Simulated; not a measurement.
# Zr3EuO4S4, PBE: a self-consistent calculation at fixed positions

Program: an electronic-structure code (development build), plane waves with its own PAW datasets. The cell is a crystal's, with a point defect. It was generated, and needn't be a real material.

## Input

Lengths are in Å, energies in eV and positions fractional. Keys for the starting density, mixing and convergence are left out.

```yaml
crystal:
  lattice:
    - [5.891588, -0.011065, 0.005462]
    - [-0.011065, 5.869092, 0.027918]
    - [0.005462, 0.027918, 5.867276]
  atoms:
    - { symbol: Zr, position: [0.30826, 0.305354, 0.311904] }
    - { symbol: Eu, position: [0.174654, 0.696626, 0.803067] }
    - { symbol: Zr, position: [0.830482, 0.199109, 0.702184] }
    - { symbol: Zr, position: [0.687829, 0.80219, 0.180831] }
    - { symbol: O, position: [0.914788, 0.923352, 0.926202] }
    - { symbol: O, position: [0.563263, 0.084588, 0.426513] }
    - { symbol: O, position: [0.412878, 0.572235, 0.076931] }
    - { symbol: O, position: [0.0763, 0.422985, 0.56778] }
    - { symbol: S, position: [0.572058, 0.571142, 0.568592] }
    - { symbol: S, position: [0.915696, 0.424136, 0.069393] }
    - { symbol: S, position: [0.078101, 0.934895, 0.43092] }
    - { symbol: S, position: [0.42825, 0.06611, 0.931566] }
kpoints:
  mp_grid: { grid: [3, 3, 3], shift: [0.0, 0.0, 0.5] }
magnetization:
  spin_polarized: false
scf:
  occupations: { method: fermi_dirac }
  lower_state_search: "off"
hamiltonian:
  pseudopotentials: { kind: paw }
  xc: pbe
basis:
  ecutwfc: 420
```

## Result

- Free energy: -27207.4238 eV per cell, -2267.2853 eV per atom (its zero depends on the PAW datasets)
- Energy extrapolated to zero smearing: -27207.0362 eV per cell
- Valence electrons: 101
- k-points at the start of the run: 14
- Spin: not polarised

Electrons near each atom are the smooth valence density's integral over a sphere (radii in Å: Zr 1.40, Eu 1.40, O 0.95, S 1.32). The spheres may overlap, only waves up to 11 Å⁻¹ are summed, and the values aren't ionic charges.

| Atom | Electrons |
|---|---|
| Zr 1 | 10.02 |
| Eu 2 | 14.96 |
| Zr 3 | 9.95 |
| Zr 4 | 9.90 |
| O 5 | 5.72 |
| O 6 | 5.63 |
| O 7 | 5.66 |
| O 8 | 5.71 |
| S 9 | 5.36 |
| S 10 | 5.43 |
| S 11 | 5.41 |
| S 12 | 5.38 |

Long-wave Fourier components of the smooth valence density, as its integral over the cell times exp(-iG·r), in electrons:

| h k l | d, Å | Re | Im |
|---|---|---|---|
| 1 0 0 | 5.891 | 3.54 | -4.67 |
| 0 1 0 | 5.869 | -1.85 | 3.82 |
| 0 0 1 | 5.867 | 2.04 | 4.69 |
| 0 1 1 | 4.169 | -3.97 | 13.6 |
| 1 -1 0 | 4.166 | -3.86 | 10.9 |
| 1 0 1 | 4.161 | 3.53 | 17.4 |
| 1 0 -1 | 4.153 | -2.37 | -15.4 |
| 1 1 0 | 4.150 | 2.29 | 14.1 |
| 0 1 -1 | 4.130 | 4.42 | 15.4 |
| 1 -1 -1 | 3.405 | 0.93 | 22.7 |
| 1 1 1 | 3.401 | 1.35 | 22.5 |
| 1 -1 1 | 3.388 | 1.59 | -21.2 |
| 1 1 -1 | 3.375 | 6.40 | -19.0 |
| 2 0 0 | 2.946 | -0.92 | -1.83 |

This state isn't known to be the ground state.
